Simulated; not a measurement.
# F8Al2Mo2, BLYP: a self-consistent calculation at fixed positions

Program: an electronic-structure code (development build), plane waves with its own PAW datasets. The cell is a known structure type with other elements put in, then strained and with its atoms displaced. It was generated, and needn't be a real material.

## Input

Lengths are in Å, energies in eV and positions fractional. Keys for the starting density, mixing and convergence are left out.

```yaml
crystal:
  lattice:
    - [-0.066002, 5.326052, -0.065063]
    - [5.480429, -0.066002, 0.064772]
    - [2.637117, 2.700437, -5.679797]
  atoms:
    - { symbol: F, position: [0.241094, 0.331718, 0.811823] }
    - { symbol: F, position: [0.084116, 0.200948, 0.312211] }
    - { symbol: F, position: [0.951246, 0.835415, 0.819078] }
    - { symbol: F, position: [0.600358, 0.476504, 0.311] }
    - { symbol: F, position: [0.527939, 0.906068, 0.676364] }
    - { symbol: F, position: [0.658227, 0.028112, 0.199518] }
    - { symbol: F, position: [0.79425, 0.393751, 0.695885] }
    - { symbol: F, position: [0.148597, 0.755899, 0.202246] }
    - { symbol: Al, position: [0.508979, 0.499222, 0.008309] }
    - { symbol: Al, position: [0.236363, 0.742806, 0.514882] }
    - { symbol: Mo, position: [0.001901, 0.994516, 0.006753] }
    - { symbol: Mo, position: [0.750312, 0.238543, 0.501753] }
kpoints:
  mp_grid: { grid: [4, 4, 3], shift: [0.5, 0.5, 0.5] }
magnetization:
  spin_polarized: false
scf:
  occupations: { method: fermi_dirac }
  lower_state_search: "off"
hamiltonian:
  pseudopotentials: { kind: paw }
  xc: blyp
basis:
  ecutwfc: 420
```

## Result

- Free energy: -17501.3606 eV per cell, -1458.4467 eV per atom (its zero depends on the PAW datasets)
- Energy extrapolated to zero smearing: -17501.1651 eV per cell
- Valence electrons: 90
- k-points at the start of the run: 24
- Spin: not polarised

Electrons near each atom are the smooth valence density's integral over a sphere (radii in Å: F 0.96, Al 1.40, Mo 1.40). The spheres may overlap, only waves up to 11 Å⁻¹ are summed, and the values aren't ionic charges.

| Atom | Electrons |
|---|---|
| F 1 | 6.77 |
| F 2 | 6.81 |
| F 3 | 6.78 |
| F 4 | 6.76 |
| F 5 | 6.80 |
| F 6 | 6.79 |
| F 7 | 6.76 |
| F 8 | 6.75 |
| Al 9 | 1.72 |
| Al 10 | 1.73 |
| Mo 11 | 13.49 |
| Mo 12 | 13.69 |

Long-wave Fourier components of the smooth valence density, as its integral over the cell times exp(-iG·r), in electrons:

| h k l | d, Å | Re | Im |
|---|---|---|---|
| 0 0 1 | 5.677 | -0.83 | -0.86 |
| 0 1 0 | 4.980 | 12.5 | -11.1 |
| 0 1 1 | 4.889 | 10.9 | 11.2 |
| 1 0 1 | 4.866 | 11.9 | -12.5 |
| 1 0 0 | 4.776 | 11.8 | 12.6 |
| 1 -1 0 | 3.864 | 0.29 | 0.46 |
| 1 1 1 | 3.773 | -0.37 | -1.19 |
| 1 -1 1 | 3.247 | 19.7 | -1.74 |
| 0 1 -1 | 3.149 | 10.3 | 13.5 |
| 1 -1 -1 | 3.145 | 18.0 | -1.79 |
| 1 1 2 | 3.143 | 16.2 | 0.33 |
| 1 1 0 | 3.141 | 16.7 | 1.55 |
| 1 0 2 | 3.120 | 12.2 | 12.2 |
| 0 1 2 | 3.080 | 13.6 | -12.6 |

This state isn't known to be the ground state.
